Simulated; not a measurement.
# Y2S2O5Ti2, PBE: a self-consistent calculation at fixed positions

Program: an electronic-structure code (development build), plane waves with its own PAW datasets. The cell is a known structure type with other elements put in, then strained and with its atoms displaced. It was generated, and needn't be a real material.

## Input

Lengths are in Å, energies in eV and positions fractional. Keys for the starting density, mixing and convergence are left out.

```yaml
crystal:
  lattice:
    - [0.000777, 3.917797, -0.000314]
    - [3.91648, 0.000777, 0.000257]
    - [1.957852, 1.960236, -11.840645]
  atoms:
    - { symbol: "Y", position: [0.161228, 0.161438, 0.663359] }
    - { symbol: "Y", position: [0.860801, 0.819128, 0.326844] }
    - { symbol: S, position: [0.747994, 0.708519, 0.588187] }
    - { symbol: S, position: [0.31299, 0.272655, 0.415175] }
    - { symbol: O, position: [0.129174, 0.657265, 0.789124] }
    - { symbol: O, position: [0.615737, 0.072426, 0.812415] }
    - { symbol: O, position: [0.915152, 0.353628, 0.18207] }
    - { symbol: O, position: [0.356845, 0.89429, 0.194896] }
    - { symbol: Ti, position: [0.561161, 0.582949, 0.862015], spin: 1.0 }
    - { symbol: Ti, position: [0.463689, 0.471748, 0.147521], spin: 1.0 }
    - { symbol: O, position: [0.53328, 0.474174, 0.004049] }
kpoints:
  mp_grid: { grid: [5, 5, 2], shift: [0.0, 0.0, 0.5] }
magnetization:
  spin_polarized: true
scf:
  occupations: { method: cold, width: 0.0517 }
hamiltonian:
  pseudopotentials: { kind: paw }
  xc: pbe
basis:
  ecutwfc: 420
```

## Result

- Free energy: -17355.3999 eV per cell, -1577.7636 eV per atom (its zero depends on the PAW datasets)
- Energy extrapolated to zero smearing: -17355.3999 eV per cell
- Valence electrons: 88
- k-points at the start of the run: 25
- Spin: collinear, with every site's spin moment under 0.01 μB

Electrons near each atom are the smooth valence density's integral over a sphere (radii in Å: Y 1.40, S 1.32, O 0.95, Ti 1.40). The spheres may overlap, only waves up to 11 Å⁻¹ are summed, and the values aren't ionic charges.

| Atom | Electrons |
|---|---|
| Y 1 | 8.75 |
| Y 2 | 8.73 |
| S 3 | 5.36 |
| S 4 | 5.32 |
| O 5 | 5.64 |
| O 6 | 5.65 |
| O 7 | 5.66 |
| O 8 | 5.69 |
| Ti 9 | 11.79 |
| Ti 10 | 12.00 |
| O 11 | 5.89 |

Long-wave Fourier components of the smooth valence density, as its integral over the cell times exp(-iG·r), in electrons:

| h k l | d, Å | Re | Im |
|---|---|---|---|
| 0 0 1 | 11.841 | 8.35 | -0.50 |
| 0 0 2 | 5.920 | -20.2 | -1.88 |
| 0 0 3 | 3.947 | -13.9 | 0.50 |
| 1 0 1 | 3.865 | -16.6 | 1.99 |
| 1 0 0 | 3.865 | -13.8 | 0.36 |
| 0 1 0 | 3.864 | -13.1 | 3.32 |
| 0 1 1 | 3.864 | -16.3 | 2.83 |
| 1 0 2 | 3.510 | -15.1 | 0.35 |
| 1 0 -1 | 3.509 | -17.0 | 2.71 |
| 0 1 -1 | 3.509 | -13.5 | -1.30 |
| 0 1 2 | 3.508 | -16.8 | -1.60 |
| 1 0 3 | 3.019 | 6.12 | -0.20 |
| 1 0 -2 | 3.019 | 2.04 | 5.07 |
| 0 1 -2 | 3.018 | 3.13 | -5.55 |

This state isn't known to be the ground state.
